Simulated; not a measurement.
# Sb4Ru2, PBE: a self-consistent calculation at fixed positions

Program: an electronic-structure code (development build), plane waves with its own PAW datasets. The cell is a known structure type with other elements put in, at an estimated volume. It was generated, and needn't be a real material.

## Input

Lengths are in Å, energies in eV and positions fractional. Keys for the starting density, mixing and convergence are left out.

```yaml
crystal:
  lattice:
    - [5.910517, 0.0, 0.0]
    - [0.0, 6.651331, 0.0]
    - [0.0, 0.0, 3.195198]
  atoms:
    - { symbol: Sb, position: [0.18, 0.36, 0.0] }
    - { symbol: Sb, position: [0.82, 0.64, 0.0] }
    - { symbol: Sb, position: [0.68, 0.14, 0.5] }
    - { symbol: Sb, position: [0.32, 0.86, 0.5] }
    - { symbol: Ru, position: [0.0, 0.0, 0.0] }
    - { symbol: Ru, position: [0.5, 0.5, 0.5] }
kpoints:
  mp_grid: { grid: [3, 3, 6], shift: [0.5, 0.5, 0.5] }
magnetization:
  spin_polarized: false
scf:
  occupations: { method: gaussian, width: 0.0669 }
  lower_state_search: "off"
hamiltonian:
  pseudopotentials: { kind: paw }
  xc: pbe
basis:
  ecutwfc: 420
```

## Result

- Free energy: -37696.5704 eV per cell, -6282.7617 eV per atom (its zero depends on the PAW datasets)
- Energy extrapolated to zero smearing: -37696.5704 eV per cell
- Valence electrons: 92
- k-points at the start of the run: 12
- Spin: not polarised

Electrons near each atom are the smooth valence density's integral over a sphere (radii in Å: Sb 1.40, Ru 1.40). The spheres may overlap, only waves up to 11 Å⁻¹ are summed, and the values aren't ionic charges.

| Atom | Electrons |
|---|---|
| Sb 1 | 13.26 |
| Sb 2 | 13.26 |
| Sb 3 | 13.26 |
| Sb 4 | 13.26 |
| Ru 5 | 15.35 |
| Ru 6 | 15.35 |

Long-wave Fourier components of the smooth valence density, as its integral over the cell times exp(-iG·r), in electrons:

| h k l | d, Å | Re | Im |
|---|---|---|---|
| 1 1 0 | 4.418 | 12.8 | 0.00 |
| 1 -1 0 | 4.418 | 12.8 | 0.00 |
| 0 2 0 | 3.326 | 13.9 | 0.00 |
| 2 0 0 | 2.955 | -3.24 | 0.00 |
| 1 2 0 | 2.898 | 30.4 | 0.00 |
| 1 -2 0 | 2.898 | -30.4 | 0.00 |
| 0 1 1 | 2.880 | -3.20 | 0.00 |
| 0 1 -1 | 2.880 | -3.20 | 0.00 |
| 1 0 1 | 2.811 | 32.7 | 0.00 |
| 1 0 -1 | 2.811 | 32.7 | 0.00 |
| 2 1 0 | 2.701 | -19.2 | 0.00 |
| 2 -1 0 | 2.701 | 19.2 | 0.00 |
| 1 1 1 | 2.589 | -21.6 | 0.00 |
| 1 1 -1 | 2.589 | -21.6 | 0.00 |

This state isn't known to be the ground state.
